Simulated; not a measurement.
# Ni2Ga2Pr, PBE: a self-consistent calculation at fixed positions

Program: an electronic-structure code (development build), plane waves with its own PAW datasets. The cell is a known structure type with other elements put in, then strained and with its atoms displaced. It was generated, and needn't be a real material.

## Input

Lengths are in Å, energies in eV and positions fractional. Keys for the starting density, mixing and convergence are left out.

```yaml
crystal:
  lattice:
    - [0.036595, 3.937863, -0.052336]
    - [3.985998, 0.036595, -0.016177]
    - [2.030726, 2.050087, -4.579388]
  atoms:
    - { symbol: Ni, position: [0.780655, 0.178237, 0.538001] }
    - { symbol: Ni, position: [0.259063, 0.722604, 0.504998] }
    - { symbol: Ga, position: [0.410623, 0.371047, 0.210488] }
    - { symbol: Ga, position: [0.601903, 0.62779, 0.773444] }
    - { symbol: Pr, position: [0.072866, 0.981386, 0.985807] }
kpoints:
  mp_grid: { grid: [5, 5, 4], shift: [0.0, 0.5, 0.5] }
magnetization:
  spin_polarized: false
scf:
  occupations: { method: fermi_dirac }
  lower_state_search: "off"
hamiltonian:
  pseudopotentials: { kind: paw }
  xc: pbe
basis:
  ecutwfc: 420
```

## Result

- Free energy: -26179.1767 eV per cell, -5235.8353 eV per atom (its zero depends on the PAW datasets)
- Energy extrapolated to zero smearing: -26178.9820 eV per cell
- Valence electrons: 75
- k-points at the start of the run: 50
- Spin: not polarised

Electrons near each atom are the smooth valence density's integral over a sphere (radii in Å: Ni 1.38, Ga 1.40, Pr 1.40). The spheres may overlap, only waves up to 11 Å⁻¹ are summed, and the values aren't ionic charges.

| Atom | Electrons |
|---|---|
| Ni 1 | 18.15 |
| Ni 2 | 17.95 |
| Ga 3 | 12.93 |
| Ga 4 | 13.39 |
| Pr 5 | 10.65 |

Long-wave Fourier components of the smooth valence density, as its integral over the cell times exp(-iG·r), in electrons:

| h k l | d, Å | Re | Im |
|---|---|---|---|
| 0 0 1 | 4.544 | -18.1 | 5.25 |
| 0 1 1 | 3.661 | -11.0 | 0.39 |
| 1 0 1 | 3.648 | -12.6 | -1.48 |
| 0 1 0 | 3.639 | -2.86 | 2.08 |
| 1 0 0 | 3.577 | -8.19 | -2.75 |
| 1 1 1 | 2.827 | -3.94 | -2.37 |
| 1 -1 0 | 2.775 | -2.12 | 7.50 |
| 1 0 2 | 2.433 | 18.4 | -3.08 |
| 1 1 2 | 2.428 | 31.3 | -2.35 |
| 0 1 2 | 2.421 | 7.65 | 1.62 |
| 0 1 -1 | 2.402 | 7.53 | -2.85 |
| 1 -1 1 | 2.383 | 22.2 | -14.0 |
| 1 1 0 | 2.374 | 29.3 | 3.13 |
| 1 0 -1 | 2.370 | 10.0 | -2.46 |

This state isn't known to be the ground state.
